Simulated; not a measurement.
# Ni2O8W2F, r2SCAN: a self-consistent calculation at fixed positions

Program: an electronic-structure code (development build), plane waves with its own PAW datasets. The cell is a crystal's, with a point defect. It was generated, and needn't be a real material.

## Input

Lengths are in Å, energies in eV and positions fractional. Keys for the starting density, mixing and convergence are left out.

```yaml
crystal:
  lattice:
    - [4.676525, -0.079829, -0.140281]
    - [-0.098252, 5.883939, -0.071469]
    - [-0.152277, -0.061907, 5.148619]
  atoms:
    - { symbol: Ni, position: [0.501515, 0.664752, 0.241012], spin: 2.0 }
    - { symbol: Ni, position: [0.513673, 0.337842, 0.761847], spin: 2.0 }
    - { symbol: O, position: [0.203969, 0.111388, 0.901752] }
    - { symbol: O, position: [0.790049, 0.096195, 0.577742] }
    - { symbol: O, position: [0.777359, 0.882046, 0.071739] }
    - { symbol: O, position: [0.231811, 0.886417, 0.393056] }
    - { symbol: O, position: [0.266149, 0.369807, 0.398139] }
    - { symbol: O, position: [0.743818, 0.380271, 0.11327] }
    - { symbol: O, position: [0.731382, 0.6128, 0.595551] }
    - { symbol: O, position: [0.272216, 0.625338, 0.896159] }
    - { symbol: W, position: [0.009032, 0.181962, 0.260425], spin: 1.0 }
    - { symbol: W, position: [0.99991, 0.826772, 0.750784], spin: 1.0 }
    - { symbol: F, position: [0.499917, 0.036719, 0.023771] }
kpoints:
  mp_grid: { grid: [4, 3, 4], shift: [0.5, 0.5, 0.5] }
magnetization:
  spin_polarized: true
scf:
  occupations: { method: fermi_dirac }
hamiltonian:
  pseudopotentials: { kind: paw }
  xc: r2scan
total_charge: -1
basis:
  ecutwfc: 500
```

## Result

- Free energy: -37826.1833 eV per cell, -2909.7064 eV per atom (its zero depends on the PAW datasets)
- Energy extrapolated to zero smearing: -37826.1226 eV per cell
- Valence electrons: 120
- k-points at the start of the run: 24
- Spin: collinear
- Total spin moment of the cell: about 2.1 μB

Electrons near each atom are the smooth valence density's integral over a sphere (radii in Å: Ni 1.38, O 0.95, W 1.40, F 0.96). The spheres may overlap, only waves up to 11 Å⁻¹ are summed, and the values aren't ionic charges. The spin moments are the program's own, from other spheres that don't overlap.

| Atom | Electrons | Spin moment, μB |
|---|---|---|
| Ni 1 | 17.54 | 1.52 |
| Ni 2 | 17.39 | 1.48 |
| O 3 | 5.82 | -0.04 |
| O 4 | 5.74 | 0.03 |
| O 5 | 5.78 | 0.05 |
| O 6 | 5.70 | 0.05 |
| O 7 | 5.88 | 0.05 |
| O 8 | 5.78 | 0.04 |
| O 9 | 5.76 | 0.07 |
| O 10 | 5.75 | 0.04 |
| W 11 | 13.32 | -0.18 |
| W 12 | 12.99 | -0.28 |
| F 13 | 6.82 | -0.17 |

Long-wave Fourier components of the smooth valence density, as its integral over the cell times exp(-iG·r), in electrons:

| h k l | d, Å | Re | Im |
|---|---|---|---|
| 0 1 0 | 5.880 | 0.38 | -1.17 |
| 0 0 1 | 5.141 | 7.47 | -1.44 |
| 1 0 0 | 4.668 | -14.9 | 1.01 |
| 0 1 -1 | 3.920 | -2.81 | 0.19 |
| 0 1 1 | 3.822 | 11.7 | -0.48 |
| 1 -1 0 | 3.720 | 21.3 | -1.26 |
| 1 1 0 | 3.596 | 21.6 | -1.36 |
| 1 0 -1 | 3.564 | -5.89 | -1.27 |
| 1 0 1 | 3.357 | -8.86 | 1.27 |
| 1 -1 -1 | 3.060 | -38.5 | -3.04 |
| 1 1 -1 | 3.036 | 30.7 | -0.95 |
| 1 -1 1 | 2.969 | 28.0 | -0.28 |
| 0 2 0 | 2.940 | -12.4 | -1.31 |
| 1 1 1 | 2.864 | -36.6 | 4.42 |

This state isn't known to be the ground state.
